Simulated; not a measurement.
# Gd3Pt3Ge3, PBE +U: a self-consistent calculation at fixed positions

Program: an electronic-structure code (development build), plane waves with its own PAW datasets. The cell is a known structure type with other elements put in, at an estimated volume. It was generated, and needn't be a real material.

## Input

Lengths are in Å, energies in eV and positions fractional. Keys for the starting density, mixing and convergence are left out.

```yaml
crystal:
  lattice:
    - [7.05914578, 0.0, 0.0]
    - [-3.52957339, 6.11340094, 0.0]
    - [0.0, 0.0, 4.17131319]
  atoms:
    - { symbol: Gd, position: [0.41674, 0.0, 0.0] }
    - { symbol: Gd, position: [0.58326, 0.58326, 0.0] }
    - { symbol: Gd, position: [0.0, 0.41674, 0.0] }
    - { symbol: Pt, position: [0.75131, 0.0, 0.5] }
    - { symbol: Pt, position: [0.24869, 0.24869, 0.5] }
    - { symbol: Pt, position: [0.0, 0.75131, 0.5] }
    - { symbol: Ge, position: [0.6667, 0.3333, 0.5] }
    - { symbol: Ge, position: [0.3333, 0.6667, 0.5] }
    - { symbol: Ge, position: [0.0, 0.0, 0.0] }
kpoints:
  mp_grid: { grid: [3, 3, 4], shift: [0.0, 0.0, 0.5] }
magnetization:
  spin_polarized: true
scf:
  occupations: { method: fermi_dirac }
hamiltonian:
  pseudopotentials: { kind: paw }
  xc: pbe
  hubbard:
    projectors: all-electron-ortho-atomic
    sites: [{ species: Gd, l: f, u: 7.55, j: 0.44 }]
basis:
  ecutwfc: 420
```

## Result

- Free energy: -78459.2293 eV per cell, -8717.6921 eV per atom (its zero depends on the PAW datasets)
- Energy extrapolated to zero smearing: -78459.1571 eV per cell
- Valence electrons: 150
- k-points at the start of the run: 8
- Spin: collinear
- Total spin moment of the cell: about 7.2 μB

Electrons near each atom are the smooth valence density's integral over a sphere (radii in Å: Gd 1.40, Pt 1.40, Ge 1.40). The spheres may overlap, only waves up to 11 Å⁻¹ are summed, and the values aren't ionic charges. The spin moments are the program's own, from other spheres that don't overlap.

| Atom | Electrons | Spin moment, μB |
|---|---|---|
| Gd 1 | 15.71 | 7.07 |
| Gd 2 | 15.71 | -7.08 |
| Gd 3 | 15.71 | 7.07 |
| Pt 4 | 16.95 | 0.00 |
| Pt 5 | 16.94 | 0.00 |
| Pt 6 | 16.95 | 0.00 |
| Ge 7 | 13.11 | -0.01 |
| Ge 8 | 13.11 | -0.01 |
| Ge 9 | 13.00 | 0.00 |

Long-wave Fourier components of the smooth valence density, as the integral over the cell of the density times exp(-iG·r), in electrons:

| h k l | d, Å | Re | Im |
|---|---|---|---|
| 1 0 0 | 6.113 | 4.79 | 0.00 |
| 0 1 0 | 6.113 | 4.79 | 0.00 |
| 1 -1 0 | 6.113 | 4.77 | 0.00 |
| 0 0 1 | 4.171 | -13.3 | 0.00 |
| 1 1 0 | 3.530 | 4.95 | 2.73 |
| 2 -1 0 | 3.530 | 4.95 | -2.73 |
| 1 -2 0 | 3.530 | 4.95 | 2.73 |
| 0 1 1 | 3.446 | -0.04 | 0.00 |
| 0 1 -1 | 3.446 | -0.04 | 0.00 |
| 1 0 1 | 3.446 | -0.04 | 0.00 |
| 1 0 -1 | 3.446 | -0.04 | 0.00 |
| 1 -1 1 | 3.446 | -0.02 | 0.00 |
| 1 -1 -1 | 3.446 | -0.02 | 0.00 |
| 2 0 0 | 3.057 | 9.84 | 0.00 |

This state isn't known to be the ground state.
